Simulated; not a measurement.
# BiAgCs2Cl6, PBE with spin-orbit coupling: a self-consistent calculation at fixed positions

Program: an electronic-structure code (development build), plane waves with its own PAW datasets. The cell is a known structure type with other elements put in, then strained and with its atoms displaced. It was generated, and needn't be a real material.

## Input

Lengths are in Å, energies in eV and positions fractional. Keys for the starting density, mixing and convergence are left out.

```yaml
crystal:
  lattice:
    - [-0.240458, 5.311793, 5.279729]
    - [5.346044, -0.252525, 5.291795]
    - [5.146983, 5.124799, -0.053463]
  atoms:
    - { symbol: Bi, position: [0.022823, 0.012985, 0.000745] }
    - { symbol: Ag, position: [0.512746, 0.522645, 0.480729] }
    - { symbol: Cs, position: [0.199399, 0.243921, 0.27751] }
    - { symbol: Cs, position: [0.769801, 0.730026, 0.699068] }
    - { symbol: Cl, position: [0.272615, 0.761865, 0.205713] }
    - { symbol: Cl, position: [0.294243, 0.73034, 0.697991] }
    - { symbol: Cl, position: [0.7555, 0.244041, 0.745016] }
    - { symbol: Cl, position: [0.692117, 0.293817, 0.25803] }
    - { symbol: Cl, position: [0.230358, 0.287694, 0.746273] }
    - { symbol: Cl, position: [0.724812, 0.775655, 0.225069] }
kpoints:
  mp_grid: { grid: [3, 3, 3], shift: [0.5, 0.5, 0.5] }
magnetization:
  noncollinear: true
  spin_orbit: true
scf:
  occupations: { method: fermi_dirac }
hamiltonian:
  pseudopotentials: { kind: paw_fr }
  xc: pbe
basis:
  ecutwfc: 420
```

## Result

- Free energy: -37870.2639 eV per cell, -3787.0264 eV per atom (its zero depends on the PAW datasets)
- Energy extrapolated to zero smearing: -37870.2617 eV per cell
- Valence electrons: 94
- k-points at the start of the run: 14
- Spin: spinor wavefunctions, with every site's spin moment under 0.01 μB

Electrons near each atom are the smooth valence density's integral over a sphere (radii in Å: Bi 1.40, Ag 1.40, Cs 1.40, Cl 1.28). The spheres may overlap, only waves up to 11 Å⁻¹ are summed, and the values aren't ionic charges.

| Atom | Electrons |
|---|---|
| Bi 1 | 12.67 |
| Ag 2 | 18.14 |
| Cs 3 | 6.68 |
| Cs 4 | 6.68 |
| Cl 5 | 6.25 |
| Cl 6 | 6.27 |
| Cl 7 | 6.21 |
| Cl 8 | 6.21 |
| Cl 9 | 6.22 |
| Cl 10 | 6.23 |

Long-wave Fourier components of the smooth valence density, as the integral over the cell of the density times exp(-iG·r), in electrons:

| h k l | d, Å | Re | Im |
|---|---|---|---|
| 0 1 0 | 6.341 | -7.23 | 1.59 |
| 1 0 0 | 6.322 | -6.45 | -0.11 |
| 0 0 1 | 6.037 | -7.67 | -2.28 |
| 1 1 1 | 5.956 | -6.09 | -0.80 |
| 0 1 1 | 5.353 | 28.6 | -3.52 |
| 1 0 1 | 5.331 | 26.8 | 0.81 |
| 1 1 0 | 5.312 | 26.8 | -9.25 |
| 1 -1 0 | 3.942 | 24.6 | 3.28 |
| 0 1 -1 | 3.787 | 23.3 | -2.19 |
| 1 0 -1 | 3.787 | 23.0 | -5.93 |
| 1 2 1 | 3.755 | 22.5 | -2.08 |
| 2 1 1 | 3.739 | 21.7 | -3.05 |
| 1 1 2 | 3.631 | 22.3 | -2.17 |
| 1 -1 -1 | 3.303 | -3.28 | 0.80 |

This state isn't known to be the ground state.
